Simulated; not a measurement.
# Zn2SrSb2, PBE: a self-consistent calculation at fixed positions

Program: an electronic-structure code (development build), plane waves with its own PAW datasets. The cell is strained, with displaced atoms. It was generated, and needn't be a real material.

## Input

Lengths are in Å, energies in eV and positions fractional. Keys for the starting density, mixing and convergence are left out.

```yaml
crystal:
  lattice:
    - [2.209494, 3.835865, 0.150553]
    - [-2.249163, 3.858768, 0.149432]
    - [0.001922, 0.296974, 7.840221]
  atoms:
    - { symbol: Zn, position: [0.349634, 0.342406, 0.648978] }
    - { symbol: Zn, position: [0.698213, 0.683218, 0.370443] }
    - { symbol: Sr, position: [0.992772, 0.954639, 0.991303] }
    - { symbol: Sb, position: [0.346371, 0.324157, 0.267153] }
    - { symbol: Sb, position: [0.688201, 0.654485, 0.726757] }
kpoints:
  mp_grid: { grid: [5, 5, 3], shift: [0.0, 0.5, 0.5] }
magnetization:
  spin_polarized: false
scf:
  occupations: { method: fermi_dirac }
  lower_state_search: "off"
hamiltonian:
  pseudopotentials: { kind: paw }
  xc: pbe
basis:
  ecutwfc: 420
```

## Result

- Free energy: -23153.4268 eV per cell, -4630.6854 eV per atom (its zero depends on the PAW datasets)
- Energy extrapolated to zero smearing: -23153.4243 eV per cell
- Valence electrons: 64
- k-points at the start of the run: 38
- Spin: not polarised

Electrons near each atom are the smooth valence density's integral over a sphere (radii in Å: Zn 1.40, Sr 1.40, Sb 1.40). The spheres may overlap, only waves up to 11 Å⁻¹ are summed, and the values aren't ionic charges.

| Atom | Electrons |
|---|---|
| Zn 1 | 11.22 |
| Zn 2 | 11.22 |
| Sr 3 | 8.06 |
| Sb 4 | 13.27 |
| Sb 5 | 13.32 |

Long-wave Fourier components of the smooth valence density, as its integral over the cell times exp(-iG·r), in electrons:

| h k l | d, Å | Re | Im |
|---|---|---|---|
| 0 0 1 | 7.823 | -9.27 | 1.24 |
| 0 0 2 | 3.911 | -18.3 | 0.30 |
| 0 1 0 | 3.873 | -14.3 | 1.67 |
| 1 1 0 | 3.839 | -15.7 | 4.80 |
| 1 0 0 | 3.838 | -12.8 | 2.67 |
| 1 1 1 | 3.556 | 18.8 | 3.12 |
| 0 1 1 | 3.524 | 6.91 | -2.07 |
| 1 0 1 | 3.501 | 6.44 | -1.71 |
| 0 1 -1 | 3.420 | 16.6 | 2.20 |
| 1 0 -1 | 3.393 | 16.4 | -1.75 |
| 1 1 -1 | 3.346 | 7.20 | -0.62 |
| 1 1 2 | 2.851 | 22.9 | -3.36 |
| 0 1 2 | 2.805 | 3.39 | 5.43 |
| 1 0 2 | 2.795 | 3.21 | 3.31 |

This state isn't known to be the ground state.
